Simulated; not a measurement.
# Fe2K2S4, PBE +U: a self-consistent calculation at fixed positions

Program: an electronic-structure code (development build), plane waves with its own PAW datasets. The cell matches entry 1008695 of the Crystallography Open Database, at 1.003 times its volume per atom.

## Input

Lengths are in Å, energies in eV and positions fractional. Keys for the starting density, mixing and convergence are left out.

```yaml
crystal:
  lattice:
    - [3.54419635, 5.66961317, 0.0]
    - [3.54419635, -5.66961317, 0.0]
    - [2.1303913, 0.0, -4.97057273]
  atoms:
    - { symbol: Fe, position: [0.002, 0.998, 0.75], spin: 4, spin_axis: [1.0, 0.0, 0.0] }
    - { symbol: Fe, position: [0.998, 0.002, 0.25], spin: 4, spin_axis: [-0.5, 0.86602, 0.0] }
    - { symbol: K, position: [0.359, 0.641, 0.75] }
    - { symbol: K, position: [0.641, 0.359, 0.25] }
    - { symbol: S, position: [0.295, 0.077, 0.877] }
    - { symbol: S, position: [0.923, 0.705, 0.623] }
    - { symbol: S, position: [0.705, 0.923, 0.123] }
    - { symbol: S, position: [0.077, 0.295, 0.377] }
kpoints:
  mp_grid: { grid: [3, 3, 4], shift: [0.5, 0.5, 0.5] }
magnetization:
  noncollinear: true
  spin_orbit: false
scf:
  occupations: { method: fermi_dirac }
hamiltonian:
  pseudopotentials: { kind: paw }
  xc: pbe
  hubbard:
    projectors: all-electron-ortho-atomic
    sites: [{ species: Fe, l: d, u_eff: 1.86 }]
basis:
  ecutwfc: 420
```

## Result

- Free energy: -15648.7873 eV per cell, -1956.0984 eV per atom (its zero depends on the PAW datasets)
- Energy extrapolated to zero smearing: -15648.7857 eV per cell
- Valence electrons: 74
- k-points at the start of the run: 36
- Spin: spinor wavefunctions
- Total spin moment of the cell: about (0.0, 0.0, 0.0) μB

Electrons near each atom are the smooth valence density's integral over a sphere (radii in Å: Fe 1.40, K 1.40, S 1.32). The spheres may overlap, only waves up to 11 Å⁻¹ are summed, and the values aren't ionic charges. The spin moments are the program's own, under a smooth weight round each atom that overlaps its neighbours', so an atom can show some of a neighbour's spin and they needn't add up to the total.

| Atom | Electrons | Spin moment (x, y, z), μB |
|---|---|---|
| Fe 1 | 16.09 | 2.57, -1.48, 0.00 |
| Fe 2 | 16.09 | -2.57, 1.48, 0.00 |
| K 3 | 7.82 | 0.00, 0.00, 0.00 |
| K 4 | 7.82 | 0.00, 0.00, 0.00 |
| S 5 | 5.47 | 0.08, -0.04, 0.00 |
| S 6 | 5.47 | 0.08, -0.04, 0.00 |
| S 7 | 5.47 | -0.08, 0.04, 0.00 |
| S 8 | 5.47 | -0.08, 0.04, 0.00 |

Eigenvalues of the Hubbard occupation matrices (spin and orbital together):

- Fe 1 3d: 0.20 0.26 0.38 0.40 0.45 0.94 0.96 0.97 0.97 0.99
- Fe 2 3d: 0.20 0.26 0.38 0.40 0.45 0.94 0.96 0.97 0.97 0.99

Long-wave Fourier components of the smooth valence density, as its integral over the cell times exp(-iG·r), in electrons:

| h k l | d, Å | Re | Im |
|---|---|---|---|
| 1 -1 0 | 5.670 | 29.5 | 0.00 |
| 0 1 0 | 5.649 | 25.1 | 0.00 |
| 1 0 0 | 5.649 | 25.1 | 0.00 |
| 0 1 1 | 4.589 | -6.44 | 0.00 |
| 1 0 1 | 4.589 | 6.44 | 0.00 |
| 1 -1 1 | 3.738 | -1.14 | 0.00 |
| 1 -1 -1 | 3.738 | 1.14 | 0.00 |
| 1 -2 0 | 3.269 | 30.9 | 0.00 |
| 2 -1 0 | 3.269 | 30.9 | 0.00 |
| 1 1 0 | 3.258 | 26.2 | 0.00 |
| 0 1 -1 | 3.225 | 15.7 | 0.00 |
| 1 0 -1 | 3.225 | -15.7 | 0.00 |
| 1 -2 -1 | 3.019 | -2.03 | 0.00 |
| 2 -1 1 | 3.019 | 2.03 | 0.00 |

This state isn't known to be the ground state.
